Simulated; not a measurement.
# Y8Sb7SnNi8, r2SCAN: a self-consistent calculation at fixed positions

Program: an electronic-structure code (development build), plane waves with its own PAW datasets. The cell is a crystal's, with a point defect. It was generated, and needn't be a real material.

## Input

Lengths are in Å, energies in eV and positions fractional. Keys for the starting density, mixing and convergence are left out.

```yaml
crystal:
  lattice:
    - [-6.207491, 2.986183, 3.10522]
    - [3.084486, -3.050658, 6.236396]
    - [6.398909, 6.347218, 0.007983]
  atoms:
    - { symbol: "Y", position: [0.231504, 0.363906, 0.568456] }
    - { symbol: "Y", position: [0.184634, 0.377409, 0.042863] }
    - { symbol: "Y", position: [0.233237, 0.890431, 0.313825] }
    - { symbol: "Y", position: [0.253672, 0.895494, 0.836215] }
    - { symbol: "Y", position: [0.728975, 0.126665, 0.158515] }
    - { symbol: "Y", position: [0.757006, 0.15007, 0.67455] }
    - { symbol: "Y", position: [0.736516, 0.621646, 0.925198] }
    - { symbol: "Y", position: [0.77785, 0.623636, 0.452754] }
    - { symbol: Sb, position: [0.976129, 0.987549, 0.983971] }
    - { symbol: Sb, position: [0.971059, 0.981769, 0.465357] }
    - { symbol: Sb, position: [0.997447, 0.511844, 0.748173] }
    - { symbol: Sb, position: [0.020732, 0.491799, 0.24195] }
    - { symbol: Sb, position: [0.559266, 0.807394, 0.146511] }
    - { symbol: Sn, position: [0.469724, 0.763286, 0.634731] }
    - { symbol: Sb, position: [0.49968, 0.253765, 0.381307] }
    - { symbol: Sb, position: [0.526959, 0.205809, 0.895771] }
    - { symbol: Ni, position: [0.124092, 0.194237, 0.280801] }
    - { symbol: Ni, position: [0.151343, 0.181682, 0.794873] }
    - { symbol: Ni, position: [0.11226, 0.713775, 0.027265] }
    - { symbol: Ni, position: [0.110077, 0.679678, 0.546201] }
    - { symbol: Ni, position: [0.622623, 0.922764, 0.399464] }
    - { symbol: Ni, position: [0.664239, 0.955515, 0.91013] }
    - { symbol: Ni, position: [0.613843, 0.420041, 0.66597] }
    - { symbol: Ni, position: [0.642617, 0.427534, 0.172589] }
kpoints:
  mp_grid: { grid: [3, 3, 2], shift: [0.5, 0.5, 0.5] }
magnetization:
  spin_polarized: false
scf:
  occupations: { method: fermi_dirac }
  lower_state_search: "off"
hamiltonian:
  pseudopotentials: { kind: paw }
  xc: r2scan
basis:
  ecutwfc: 500
```

## Result

- Free energy: -129186.3249 eV per cell, -5382.7635 eV per atom (its zero depends on the PAW datasets)
- Energy extrapolated to zero smearing: -129186.2361 eV per cell
- Valence electrons: 351
- k-points at the start of the run: 9
- Spin: not polarised

Electrons near each atom are the smooth valence density's integral over a sphere (radii in Å: Y 1.40, Sb 1.40, Sn 1.40, Ni 1.38). The spheres may overlap, only waves up to 11 Å⁻¹ are summed, and the values aren't ionic charges.

| Atom | Electrons |
|---|---|
| Y 1 | 9.02 |
| Y 2 | 9.10 |
| Y 3 | 9.03 |
| Y 4 | 9.16 |
| Y 5 | 9.47 |
| Y 6 | 9.08 |
| Y 7 | 9.04 |
| Y 8 | 9.14 |
| Sb 9 | 13.56 |
| Sb 10 | 13.40 |
| Sb 11 | 13.45 |
| Sb 12 | 13.40 |
| Sb 13 | 13.45 |
| Sn 14 | 12.42 |
| Sb 15 | 13.29 |
| Sb 16 | 13.56 |
| Ni 17 | 17.98 |
| Ni 18 | 17.92 |
| Ni 19 | 17.95 |
| Ni 20 | 18.05 |
| Ni 21 | 18.03 |
| Ni 22 | 18.50 |
| Ni 23 | 17.87 |
| Ni 24 | 17.72 |

Long-wave Fourier components of the smooth valence density, as its integral over the cell times exp(-iG·r), in electrons:

| h k l | d, Å | Re | Im |
|---|---|---|---|
| 0 0 1 | 8.577 | 5.39 | -0.65 |
| 0 1 0 | 7.498 | 12.7 | -4.12 |
| 1 0 0 | 7.104 | 10.9 | 11.6 |
| 1 0 -1 | 6.548 | -1.30 | 7.03 |
| 0 1 -1 | 5.771 | 12.2 | 1.58 |
| 1 -1 0 | 5.628 | -8.70 | -5.49 |
| 0 1 1 | 5.527 | 12.1 | -7.16 |
| 1 -1 -1 | 5.239 | -9.33 | 4.99 |
| 1 0 1 | 4.795 | 9.60 | 5.33 |
| 1 1 0 | 4.787 | -12.2 | 13.6 |
| 1 1 -1 | 4.673 | 2.06 | -4.46 |
| 1 -1 1 | 4.307 | 3.19 | -2.04 |
| 1 0 -2 | 4.303 | 7.30 | 3.78 |
| 0 0 2 | 4.288 | -1.08 | 9.20 |

This state isn't known to be the ground state.
